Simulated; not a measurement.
# O6Cr2, PBEsol with spin-orbit coupling: a self-consistent calculation at fixed positions

Program: an electronic-structure code (development build), plane waves with its own PAW datasets. The cell matches entry 1535017 of the Crystallography Open Database, at 1.000 times its volume per atom.

## Input

Lengths are in Å, energies in eV and positions fractional. Keys for the starting density, mixing and convergence are left out.

```yaml
crystal:
  lattice:
    - [2.3945, 4.2785, 0.0]
    - [2.3945, -4.2785, 0.0]
    - [0.0, 0.0, -5.743]
  atoms:
    - { symbol: O, position: [0.142, 0.458, 0.75] }
    - { symbol: O, position: [0.458, 0.142, 0.25] }
    - { symbol: Cr, position: [0.9, 0.1, 0.75], spin: 3, spin_axis: [0.0, 0.0, -1.0] }
    - { symbol: Cr, position: [0.1, 0.9, 0.25], spin: 3, spin_axis: [0.0, 0.0, -1.0] }
    - { symbol: O, position: [0.883, 0.883, 0.0] }
    - { symbol: O, position: [0.883, 0.883, 0.5] }
    - { symbol: O, position: [0.658, 0.208, 0.75] }
    - { symbol: O, position: [0.208, 0.658, 0.25] }
kpoints:
  mp_grid: { grid: [4, 4, 3], shift: [0.5, 0.5, 0.5] }
magnetization:
  noncollinear: true
  spin_orbit: true
scf:
  occupations: { method: methfessel_paxton, width: 0.0121 }
hamiltonian:
  pseudopotentials: { kind: paw_fr }
  xc: pbesol
basis:
  ecutwfc: 420
```

## Result

- Free energy: -10058.3558 eV per cell, -1257.2945 eV per atom (its zero depends on the PAW datasets)
- Energy extrapolated to zero smearing: -10058.3558 eV per cell
- Valence electrons: 64
- k-points at the start of the run: 20
- Spin: spinor wavefunctions, with every site's spin moment under 0.01 μB

Electrons near each atom are the smooth valence density's integral over a sphere (radii in Å: O 0.95, Cr 1.40). The spheres may overlap, only waves up to 11 Å⁻¹ are summed, and the values aren't ionic charges.

| Atom | Electrons |
|---|---|
| O 1 | 5.75 |
| O 2 | 5.75 |
| Cr 3 | 17.07 |
| Cr 4 | 17.07 |
| O 5 | 5.71 |
| O 6 | 5.71 |
| O 7 | 5.73 |
| O 8 | 5.73 |

Long-wave Fourier components of the smooth valence density, as its integral over the cell times exp(-iG·r), in electrons:

| h k l | d, Å | Re | Im |
|---|---|---|---|
| 1 -1 0 | 4.279 | 3.16 | 0.00 |
| 0 1 0 | 4.179 | 21.9 | 0.94 |
| 1 0 0 | 4.179 | 21.9 | 0.94 |
| 1 -1 1 | 3.431 | -24.5 | 0.00 |
| 1 -1 -1 | 3.431 | 24.5 | 0.00 |
| 0 1 1 | 3.379 | 17.6 | -3.70 |
| 0 1 -1 | 3.379 | -17.6 | 3.70 |
| 1 0 1 | 3.379 | -17.6 | 3.70 |
| 1 0 -1 | 3.379 | 17.6 | -3.70 |
| 0 0 2 | 2.872 | -26.2 | 0.00 |
| 1 -2 0 | 2.451 | 5.88 | -13.4 |
| 2 -1 0 | 2.451 | 5.88 | 13.4 |
| 1 1 0 | 2.394 | 15.3 | 17.1 |
| 1 -1 2 | 2.384 | 12.6 | 0.00 |

This state isn't known to be the ground state.
